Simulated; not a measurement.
# Zr5Co2B, a composed functional: a self-consistent calculation at fixed positions

Program: an electronic-structure code (development build), plane waves with its own PAW datasets. The cell is a crystal's, with a point defect. It was generated, and needn't be a real material.

## Input

Lengths are in Å, energies in eV and positions fractional. Keys for the starting density, mixing and convergence are left out.

```yaml
crystal:
  lattice:
    - [3.111978, -0.11171, 0.078576]
    - [1.741147, -5.345135, 0.100765]
    - [-0.215064, 0.101516, -8.860689]
  atoms:
    - { symbol: Zr, position: [0.064041, 0.743837, 0.923039] }
    - { symbol: Zr, position: [0.916274, 0.240228, 0.445059] }
    - { symbol: Zr, position: [0.974802, 0.250583, 0.037197] }
    - { symbol: Zr, position: [0.115809, 0.674253, 0.537977] }
    - { symbol: Co, position: [0.653716, 0.581225, 0.736759] }
    - { symbol: Co, position: [0.363115, 0.45573, 0.240399] }
    - { symbol: B, position: [0.403939, 0.117396, 0.757693] }
    - { symbol: Zr, position: [0.579771, 0.868526, 0.261841] }
kpoints:
  mp_grid: { grid: [6, 4, 2], shift: [0.0, 0.5, 0.5] }
magnetization:
  spin_polarized: false
scf:
  occupations: { method: cold, width: 0.0549 }
  lower_state_search: "off"
hamiltonian:
  pseudopotentials: { kind: paw }
  xc: { exchange: r2scan, correlation: pbe }
basis:
  ecutwfc: 500
```

## Result

- Free energy: -31386.8921 eV per cell, -3923.3615 eV per atom (its zero depends on the PAW datasets)
- Energy extrapolated to zero smearing: -31386.8927 eV per cell
- Valence electrons: 97
- k-points at the start of the run: 24
- Spin: not polarised

Electrons near each atom are the smooth valence density's integral over a sphere (radii in Å: Zr 1.40, Co 1.39, B 1.15). The spheres may overlap, only waves up to 11 Å⁻¹ are summed, and the values aren't ionic charges.

| Atom | Electrons |
|---|---|
| Zr 1 | 10.19 |
| Zr 2 | 10.24 |
| Zr 3 | 10.10 |
| Zr 4 | 10.36 |
| Co 5 | 17.08 |
| Co 6 | 16.95 |
| B 7 | 2.14 |
| Zr 8 | 10.15 |

Long-wave Fourier components of the smooth valence density, as its integral over the cell times exp(-iG·r), in electrons:

| h k l | d, Å | Re | Im |
|---|---|---|---|
| 0 0 1 | 8.851 | -1.67 | -6.78 |
| 0 1 0 | 5.278 | -24.2 | 7.55 |
| 0 1 -1 | 4.575 | 17.2 | 2.66 |
| 0 1 1 | 4.493 | -11.3 | -5.59 |
| 0 0 2 | 4.426 | -13.3 | 1.90 |
| 0 1 -2 | 3.426 | 17.6 | -14.6 |
| 0 1 2 | 3.358 | 14.5 | -2.88 |
| 1 1 0 | 3.035 | 7.40 | -2.32 |
| 0 0 3 | 2.950 | -0.28 | 5.25 |
| 1 0 0 | 2.923 | -1.30 | 0.59 |
| 1 1 -1 | 2.919 | -16.2 | 0.14 |
| 1 1 1 | 2.826 | 13.9 | 0.16 |
| 1 0 -1 | 2.809 | 14.7 | -6.94 |
| 1 0 1 | 2.743 | -11.4 | 3.39 |

This state isn't known to be the ground state.
